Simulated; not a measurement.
# Pt4Pb2Bi2Au, a composed functional: a self-consistent calculation at fixed positions

Program: an electronic-structure code (development build), plane waves with its own PAW datasets. The cell is a crystal's, with a point defect. It was generated, and needn't be a real material.

## Input

Lengths are in Å, energies in eV and positions fractional. Keys for the starting density, mixing and convergence are left out.

```yaml
crystal:
  lattice:
    - [3.674236, 4.517395, -0.014924]
    - [3.747013, -4.57754, 0.014821]
    - [-1.807694, 0.0328, -5.604012]
  atoms:
    - { symbol: Pt, position: [0.971769, 0.973096, 0.463149] }
    - { symbol: Pt, position: [0.54744, 0.536785, 0.463365] }
    - { symbol: Pt, position: [0.176339, 0.65452, 0.117526] }
    - { symbol: Pt, position: [0.658385, 0.187214, 0.124294] }
    - { symbol: Pb, position: [0.128692, 0.125512, 0.01325] }
    - { symbol: Pb, position: [0.641253, 0.636238, 0.026515] }
    - { symbol: Bi, position: [0.503478, 0.055097, 0.561796] }
    - { symbol: Bi, position: [0.060241, 0.506392, 0.588596] }
    - { symbol: Au, position: [0.232336, 0.890323, 0.737008] }
kpoints:
  mp_grid: { grid: [2, 2, 2], shift: [0, 0, 0] }
magnetization:
  spin_polarized: false
scf:
  occupations: { method: fermi_dirac }
hamiltonian:
  pseudopotentials: { kind: paw }
  xc: { preset: r2scan0, exx: 0.104 }
basis:
  ecutwfc: 500
```

## Result

The hybrid ran on the mesh above. Its free energy and density were then corrected to a 3×3×3 mesh, by adding the change that an r2SCAN run showed between the two meshes.

- Free energy: -111953.6999 eV per cell, -12439.3000 eV per atom (its zero depends on the PAW datasets)
- Valence electrons: 149
- k-points at the start of the run: 8
- Spin: not polarised

Electrons near each atom are the smooth valence density's integral over a sphere (radii in Å: Pt 1.40, Pb 1.40, Bi 1.40, Au 1.40). The spheres may overlap, only waves up to 11 Å⁻¹ are summed, and the values aren't ionic charges.

| Atom | Electrons |
|---|---|
| Pt 1 | 17.36 |
| Pt 2 | 16.92 |
| Pt 3 | 16.95 |
| Pt 4 | 16.93 |
| Pb 5 | 12.43 |
| Pb 6 | 12.01 |
| Bi 7 | 13.16 |
| Bi 8 | 13.16 |
| Au 9 | 19.48 |

Long-wave Fourier components of the smooth valence density, as its integral over the cell times exp(-iG·r), in electrons:

| h k l | d, Å | Re | Im |
|---|---|---|---|
| 0 1 0 | 5.614 | 9.82 | 11.9 |
| 0 0 1 | 5.604 | -7.99 | -4.01 |
| 1 0 0 | 5.542 | 0.52 | -13.3 |
| 0 1 -1 | 4.574 | 4.95 | -15.4 |
| 1 -1 0 | 4.547 | -8.07 | -14.5 |
| 1 0 -1 | 4.511 | -18.2 | -7.06 |
| 0 1 1 | 3.550 | -9.49 | 7.26 |
| 1 0 1 | 3.543 | 17.2 | 1.51 |
| 1 -1 1 | 3.542 | 0.94 | -5.04 |
| 1 1 0 | 3.531 | 26.4 | -0.34 |
| 1 -1 -1 | 3.520 | -18.9 | 6.97 |
| 1 1 -1 | 3.513 | -17.7 | 6.90 |
| 0 2 0 | 2.807 | 21.9 | -26.2 |
| 0 2 -1 | 2.804 | -16.5 | -32.4 |

This state isn't known to be the ground state.
